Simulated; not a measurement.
# Rb4Se5, r2SCAN: a self-consistent calculation at fixed positions

Program: an electronic-structure code (development build), plane waves with its own PAW datasets. The cell is a crystal's, with a point defect. It was generated, and needn't be a real material.

## Input

Lengths are in Å, energies in eV and positions fractional. Keys for the starting density, mixing and convergence are left out.

```yaml
crystal:
  lattice:
    - [3.897703, 5.396524, 0.009977]
    - [3.877863, -5.38217, 0.003215]
    - [-0.013395, -0.004968, -7.88972]
  atoms:
    - { symbol: Rb, position: [0.09305, 0.890334, 0.053103] }
    - { symbol: Rb, position: [0.901924, 0.10408, 0.545514] }
    - { symbol: Se, position: [0.776403, 0.206574, 0.993976] }
    - { symbol: Se, position: [0.082489, 0.394306, 0.162213] }
    - { symbol: Se, position: [0.928502, 0.59671, 0.67144] }
    - { symbol: Se, position: [0.607875, 0.933177, 0.168602] }
    - { symbol: Se, position: [0.388797, 0.074531, 0.668464] }
    - { symbol: Rb, position: [0.570307, 0.412121, 0.328332] }
    - { symbol: Rb, position: [0.423108, 0.584612, 0.835417] }
kpoints:
  mp_grid: { grid: [3, 3, 3], shift: [0.0, 0.5, 0.0] }
magnetization:
  spin_polarized: false
scf:
  occupations: { method: fermi_dirac, width: 0.0542 }
  lower_state_search: "off"
hamiltonian:
  pseudopotentials: { kind: paw }
  xc: r2scan
basis:
  ecutwfc: 500
```

## Result

- Free energy: -40509.9612 eV per cell, -4501.1068 eV per atom (its zero depends on the PAW datasets)
- Energy extrapolated to zero smearing: -40509.9309 eV per cell
- Valence electrons: 116
- k-points at the start of the run: 14
- Spin: not polarised

Electrons near each atom are the smooth valence density's integral over a sphere (radii in Å: Rb 1.40, Se 1.40). The spheres may overlap, only waves up to 11 Å⁻¹ are summed, and the values aren't ionic charges.

| Atom | Electrons |
|---|---|
| Rb 1 | 7.48 |
| Rb 2 | 7.48 |
| Se 3 | 15.00 |
| Se 4 | 15.01 |
| Se 5 | 14.80 |
| Se 6 | 15.10 |
| Se 7 | 14.80 |
| Rb 8 | 7.45 |
| Rb 9 | 7.46 |

Long-wave Fourier components of the smooth valence density, as the integral over the cell of the density times exp(-iG·r), in electrons:

| h k l | d, Å | Re | Im |
|---|---|---|---|
| 0 0 1 | 7.890 | 15.8 | 0.68 |
| 1 0 0 | 6.317 | 4.77 | 13.0 |
| 0 1 0 | 6.295 | 5.75 | -15.1 |
| 1 -1 0 | 5.389 | -25.7 | 6.18 |
| 1 0 -1 | 4.940 | -4.10 | 4.81 |
| 0 1 -1 | 4.926 | 9.63 | -3.50 |
| 1 0 1 | 4.923 | 8.80 | 6.59 |
| 0 1 1 | 4.916 | -3.76 | -5.47 |
| 1 -1 -1 | 4.453 | -40.8 | 24.7 |
| 1 -1 1 | 4.448 | 17.4 | 22.0 |
| 0 0 2 | 3.945 | -10.0 | -39.5 |
| 1 1 0 | 3.888 | -15.6 | 2.52 |
| 1 1 -1 | 3.492 | 8.65 | 2.84 |
| 1 1 1 | 3.483 | 14.1 | 2.31 |

This state isn't known to be the ground state.
